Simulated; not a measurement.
# H2Cr, r2SCAN: a self-consistent calculation at fixed positions

Program: an electronic-structure code (development build), plane waves with its own PAW datasets. The cell matches entry 4124683 of the Crystallography Open Database, at 1.000 times its volume per atom.

## Input

Lengths are in Å, energies in eV and positions fractional. Keys for the starting density, mixing and convergence are left out.

```yaml
crystal:
  lattice:
    - [0.0, 1.930587, 1.930587]
    - [1.930587, 0.0, 1.930587]
    - [1.930587, 1.930587, 0.0]
  atoms:
    - { symbol: H, position: [0.25, 0.25, 0.25] }
    - { symbol: H, position: [0.75, 0.75, 0.75] }
    - { symbol: Cr, position: [0.0, 0.0, 0.0] }
kpoints:
  mp_grid: { grid: [8, 8, 8], shift: [0.0, 0.0, 0.0] }
magnetization:
  spin_polarized: false
scf:
  occupations: { method: gaussian, width: 0.1109 }
  lower_state_search: "off"
hamiltonian:
  pseudopotentials: { kind: paw }
  xc: r2scan
basis:
  ecutwfc: 500
```

## Result

- Free energy: -3413.8609 eV per cell, -1137.9536 eV per atom (its zero depends on the PAW datasets)
- Energy extrapolated to zero smearing: -3413.8562 eV per cell
- Valence electrons: 16
- k-points at the start of the run: 29
- Spin: not polarised

Electrons near each atom are the smooth valence density's integral over a sphere (radii in Å: H 0.66, Cr 1.40). The spheres may overlap, only waves up to 11 Å⁻¹ are summed, and the values aren't ionic charges.

| Atom | Electrons |
|---|---|
| H 1 | 0.88 |
| H 2 | 0.88 |
| Cr 3 | 14.70 |

Long-wave Fourier components of the smooth valence density, as its integral over the cell times exp(-iG·r), in electrons:

| h k l | d, Å | Re | Im |
|---|---|---|---|
| 0 0 1 | 2.229 | 7.38 | 0.00 |
| 0 1 0 | 2.229 | 7.38 | 0.00 |
| 1 0 0 | 2.229 | 7.38 | 0.00 |
| 1 1 1 | 2.229 | 7.38 | 0.00 |
| 0 1 1 | 1.931 | 5.46 | 0.00 |
| 1 0 1 | 1.931 | 5.46 | 0.00 |
| 1 1 0 | 1.931 | 5.46 | 0.00 |
| 0 1 -1 | 1.365 | 4.23 | 0.00 |
| 1 0 -1 | 1.365 | 4.23 | 0.00 |
| 1 1 2 | 1.365 | 4.23 | 0.00 |
| 1 2 1 | 1.365 | 4.23 | 0.00 |
| 1 -1 0 | 1.365 | 4.23 | 0.00 |
| 2 1 1 | 1.365 | 4.23 | 0.00 |
| 0 1 2 | 1.164 | 2.61 | 0.00 |

This state isn't known to be the ground state.
